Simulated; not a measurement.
# Zn2W2O8, PBE: a self-consistent calculation at fixed positions

Program: an electronic-structure code (development build), plane waves with its own PAW datasets. The cell is strained, with displaced atoms. It was generated, and needn't be a real material.

## Input

Lengths are in Å, energies in eV and positions fractional. Keys for the starting density, mixing and convergence are left out.

```yaml
crystal:
  lattice:
    - [4.73422085, -0.07461659, 0.00854482]
    - [-0.09094975, 5.76524192, -0.10561233]
    - [-0.04589642, -0.09009488, 4.83793026]
  atoms:
    - { symbol: Zn, position: [0.50397676, 0.6858212, 0.24746058] }
    - { symbol: Zn, position: [0.50015909, 0.31229608, 0.75286548] }
    - { symbol: W, position: [0.99848057, 0.1803063, 0.24923868] }
    - { symbol: W, position: [0.9929062, 0.81513218, 0.74775629] }
    - { symbol: O, position: [0.25107022, 0.35152995, 0.38492497] }
    - { symbol: O, position: [0.75538417, 0.35913633, 0.10800381] }
    - { symbol: O, position: [0.75807433, 0.64071418, 0.61788217] }
    - { symbol: O, position: [0.24068687, 0.64223592, 0.89497593] }
    - { symbol: O, position: [0.20093529, 0.88699595, 0.47041365] }
    - { symbol: O, position: [0.80076038, 0.89331067, 0.02598632] }
    - { symbol: O, position: [0.80179651, 0.10355486, 0.52807952] }
    - { symbol: O, position: [0.19345706, 0.10848584, 0.97657668] }
kpoints:
  mp_grid: { grid: [4, 3, 4], shift: [0.0, 0.5, 0.5] }
magnetization:
  spin_polarized: false
scf:
  occupations: { method: methfessel_paxton, width: 0.1265 }
  lower_state_search: "off"
hamiltonian:
  pseudopotentials: { kind: paw }
  xc: pbe
basis:
  ecutwfc: 420
```

## Result

- Free energy: -31944.0787 eV per cell, -2662.0066 eV per atom (its zero depends on the PAW datasets)
- Energy extrapolated to zero smearing: -31944.0787 eV per cell
- Valence electrons: 100
- k-points at the start of the run: 24
- Spin: not polarised

Electrons near each atom are the smooth valence density's integral over a sphere (radii in Å: Zn 1.40, W 1.40, O 0.95). The spheres may overlap, only waves up to 11 Å⁻¹ are summed, and the values aren't ionic charges.

| Atom | Electrons |
|---|---|
| Zn 1 | 11.09 |
| Zn 2 | 11.08 |
| W 3 | 15.57 |
| W 4 | 15.67 |
| O 5 | 5.97 |
| O 6 | 5.86 |
| O 7 | 6.07 |
| O 8 | 5.85 |
| O 9 | 5.94 |
| O 10 | 6.02 |
| O 11 | 5.96 |
| O 12 | 6.04 |

Long-wave Fourier components of the smooth valence density, as its integral over the cell times exp(-iG·r), in electrons:

| h k l | d, Å | Re | Im |
|---|---|---|---|
| 0 1 0 | 5.760 | 4.60 | 0.15 |
| 0 0 1 | 4.835 | 0.78 | -0.16 |
| 1 0 0 | 4.732 | 8.11 | 0.80 |
| 0 1 -1 | 3.773 | 6.61 | 0.09 |
| 1 -1 0 | 3.715 | 19.3 | -0.25 |
| 0 1 1 | 3.638 | -7.27 | -0.50 |
| 1 1 0 | 3.601 | 18.0 | 0.47 |
| 1 0 -1 | 3.397 | 0.78 | -0.17 |
| 1 0 1 | 3.368 | -0.73 | 0.34 |
| 1 -1 1 | 2.971 | 27.7 | 0.07 |
| 1 1 -1 | 2.930 | 28.1 | 0.27 |
| 1 -1 -1 | 2.922 | -27.4 | 0.58 |
| 0 2 0 | 2.880 | -20.9 | -0.39 |
| 1 1 1 | 2.848 | -26.9 | -0.85 |

This state isn't known to be the ground state.
